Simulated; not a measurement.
# HfRh, PBEsol: a self-consistent calculation at fixed positions

Program: an electronic-structure code (development build), plane waves with its own PAW datasets. The cell is a known structure type with other elements put in, then strained and with its atoms displaced. It was generated, and needn't be a real material.

## Input

Lengths are in Å, energies in eV and positions fractional. Keys for the starting density, mixing and convergence are left out.

```yaml
crystal:
  lattice:
    - [3.198454, -0.009829, -0.027594]
    - [-0.009829, 3.175203, -0.013714]
    - [-0.027594, -0.013714, 3.14814]
  atoms:
    - { symbol: Hf, position: [0.997988, 0.00497, 0.916493] }
    - { symbol: Rh, position: [0.526364, 0.497125, 0.48565] }
kpoints:
  mp_grid: { grid: [6, 6, 6], shift: [0.5, 0.0, 0.5] }
magnetization:
  spin_polarized: false
scf:
  occupations: { method: methfessel_paxton, width: 0.0175 }
  lower_state_search: "off"
hamiltonian:
  pseudopotentials: { kind: paw }
  xc: pbesol
basis:
  ecutwfc: 420
```

## Result

- Free energy: -21938.1144 eV per cell, -10969.0572 eV per atom (its zero depends on the PAW datasets)
- Energy extrapolated to zero smearing: -21938.1144 eV per cell
- Valence electrons: 43
- k-points at the start of the run: 108
- Spin: not polarised

Electrons near each atom are the smooth valence density's integral over a sphere (radii in Å: Hf 1.40, Rh 1.40). The spheres may overlap, only waves up to 11 Å⁻¹ are summed, and the values aren't ionic charges.

| Atom | Electrons |
|---|---|
| Hf 1 | 24.32 |
| Rh 2 | 16.61 |

Long-wave Fourier components of the smooth valence density, as its integral over the cell times exp(-iG·r), in electrons:

| h k l | d, Å | Re | Im |
|---|---|---|---|
| 1 0 0 | 3.198 | 6.99 | 2.11 |
| 0 1 0 | 3.175 | 6.80 | -0.77 |
| 0 0 1 | 3.148 | 4.40 | 8.04 |
| 1 0 -1 | 2.263 | 19.7 | -8.78 |
| 1 -1 0 | 2.260 | 21.6 | -0.84 |
| 1 1 0 | 2.246 | 21.5 | -1.41 |
| 0 1 -1 | 2.245 | 19.5 | -7.80 |
| 0 1 1 | 2.226 | 19.7 | 7.28 |
| 1 0 1 | 2.224 | 19.4 | 6.36 |
| 1 1 -1 | 1.845 | 3.82 | -4.32 |
| 1 -1 -1 | 1.841 | 4.20 | -3.51 |
| 1 -1 1 | 1.831 | 3.52 | 6.37 |
| 1 1 1 | 1.813 | 3.83 | 5.50 |
| 2 0 0 | 1.599 | 12.9 | -1.21 |

This state isn't known to be the ground state.
